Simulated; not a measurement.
# F2H2Ca2, r2SCAN: a self-consistent calculation at fixed positions

Program: an electronic-structure code (development build), plane waves with its own PAW datasets. The cell is a known structure type with other elements put in, at an estimated volume. It was generated, and needn't be a real material.

## Input

Lengths are in Å, energies in eV and positions fractional. Keys for the starting density, mixing and convergence are left out.

```yaml
crystal:
  lattice:
    - [3.442962, 0.0, 0.0]
    - [0.0, 3.442962, 0.0]
    - [0.0, 0.0, 6.123708]
  atoms:
    - { symbol: F, position: [0.25, 0.25, 0.6495] }
    - { symbol: F, position: [0.75, 0.75, 0.3505] }
    - { symbol: H, position: [0.75, 0.25, 0.0] }
    - { symbol: H, position: [0.25, 0.75, 0.0] }
    - { symbol: Ca, position: [0.25, 0.25, 0.1949] }
    - { symbol: Ca, position: [0.75, 0.75, 0.8051] }
kpoints:
  mp_grid: { grid: [5, 5, 3], shift: [0.0, 0.0, 0.5] }
magnetization:
  spin_polarized: false
scf:
  occupations: { method: cold, width: 0.1398 }
  lower_state_search: "off"
hamiltonian:
  pseudopotentials: { kind: paw }
  xc: r2scan
basis:
  ecutwfc: 500
```

## Result

- Free energy: -5302.5037 eV per cell, -883.7506 eV per atom (its zero depends on the PAW datasets)
- Energy extrapolated to zero smearing: -5302.5037 eV per cell
- Valence electrons: 36
- k-points at the start of the run: 12
- Spin: not polarised

Electrons near each atom are the smooth valence density's integral over a sphere (radii in Å: F 0.96, H 0.66, Ca 1.40). The spheres may overlap, only waves up to 11 Å⁻¹ are summed, and the values aren't ionic charges.

| Atom | Electrons |
|---|---|
| F 1 | 6.70 |
| F 2 | 6.70 |
| H 3 | 0.76 |
| H 4 | 0.76 |
| Ca 5 | 8.52 |
| Ca 6 | 8.52 |

Long-wave Fourier components of the smooth valence density, as its integral over the cell times exp(-iG·r), in electrons:

| h k l | d, Å | Re | Im |
|---|---|---|---|
| 0 0 1 | 6.124 | -0.23 | 0.00 |
| 0 0 2 | 3.062 | -10.4 | 0.00 |
| 0 1 1 | 3.001 | -1.62 | 0.00 |
| 0 1 -1 | 3.001 | 1.62 | 0.00 |
| 1 0 1 | 3.001 | -1.62 | 0.00 |
| 1 0 -1 | 3.001 | 1.62 | 0.00 |
| 1 1 0 | 2.434 | -17.5 | 0.00 |
| 1 -1 0 | 2.434 | 17.5 | 0.00 |
| 0 1 2 | 2.288 | -14.2 | 0.00 |
| 0 1 -2 | 2.288 | 14.2 | 0.00 |
| 1 0 2 | 2.288 | -14.2 | 0.00 |
| 1 0 -2 | 2.288 | 14.2 | 0.00 |
| 1 1 1 | 2.262 | 3.81 | 0.00 |
| 1 1 -1 | 2.262 | 3.81 | 0.00 |

This state isn't known to be the ground state.
